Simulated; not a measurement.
# Mg4S4, a composed functional: a self-consistent calculation at fixed positions

Program: an electronic-structure code (development build), plane waves with its own PAW datasets. The cell is strained, with displaced atoms. It was generated, and needn't be a real material.

## Input

Lengths are in Å, energies in eV and positions fractional. Keys for the starting density, mixing and convergence are left out.

```yaml
crystal:
  lattice:
    - [-2.750125, -0.049077, 2.629648]
    - [2.57805, -5.241563, 2.555727]
    - [2.686292, 5.25165, 2.467661]
  atoms:
    - { symbol: Mg, position: [0.007773, 0.010477, 0.004679] }
    - { symbol: Mg, position: [0.017591, 0.507917, 0.492184] }
    - { symbol: Mg, position: [0.507335, 0.00361, 0.505388] }
    - { symbol: Mg, position: [0.505981, 0.497761, 0.991247] }
    - { symbol: S, position: [0.986919, 0.262102, 0.767077] }
    - { symbol: S, position: [0.020385, 0.744007, 0.246192] }
    - { symbol: S, position: [0.495435, 0.262688, 0.2602] }
    - { symbol: S, position: [0.494927, 0.764111, 0.745913] }
kpoints:
  mp_grid: { grid: [5, 3, 3], shift: [0.0, 0.5, 0.0] }
magnetization:
  spin_polarized: false
scf:
  occupations: { method: fermi_dirac }
  lower_state_search: "off"
hamiltonian:
  pseudopotentials: { kind: paw }
  xc: { exchange: r2scan, correlation: pbe }
basis:
  ecutwfc: 500
```

## Result

- Free energy: -11343.1965 eV per cell, -1417.8996 eV per atom (its zero depends on the PAW datasets)
- Energy extrapolated to zero smearing: -11343.1965 eV per cell
- Valence electrons: 64
- k-points at the start of the run: 23
- Spin: not polarised

Electrons near each atom are the smooth valence density's integral over a sphere (radii in Å: Mg 1.40, S 1.32). The spheres may overlap, only waves up to 11 Å⁻¹ are summed, and the values aren't ionic charges.

| Atom | Electrons |
|---|---|
| Mg 1 | 8.88 |
| Mg 2 | 8.92 |
| Mg 3 | 8.88 |
| Mg 4 | 8.93 |
| S 5 | 5.52 |
| S 6 | 5.50 |
| S 7 | 5.51 |
| S 8 | 5.51 |

Long-wave Fourier components of the smooth valence density, as its integral over the cell times exp(-iG·r), in electrons:

| h k l | d, Å | Re | Im |
|---|---|---|---|
| 0 0 1 | 5.980 | 0.21 | 0.07 |
| 0 1 0 | 5.970 | -0.54 | -0.44 |
| 0 1 -1 | 5.245 | -0.07 | -1.75 |
| 1 0 0 | 3.800 | -0.08 | -1.00 |
| 0 1 1 | 3.634 | -0.03 | -0.52 |
| 1 0 -1 | 3.286 | 1.48 | 1.65 |
| 1 -1 0 | 3.239 | -1.04 | 0.36 |
| 1 1 0 | 3.173 | 0.35 | 0.64 |
| 0 1 -2 | 3.154 | -0.93 | 2.04 |
| 0 2 -1 | 3.149 | 0.65 | 0.17 |
| 1 0 1 | 3.134 | -0.01 | -0.80 |
| 1 1 -1 | 3.116 | 16.8 | -2.75 |
| 1 -1 1 | 3.040 | 17.3 | -0.86 |
| 0 0 2 | 2.990 | 17.4 | 1.27 |

This state isn't known to be the ground state.
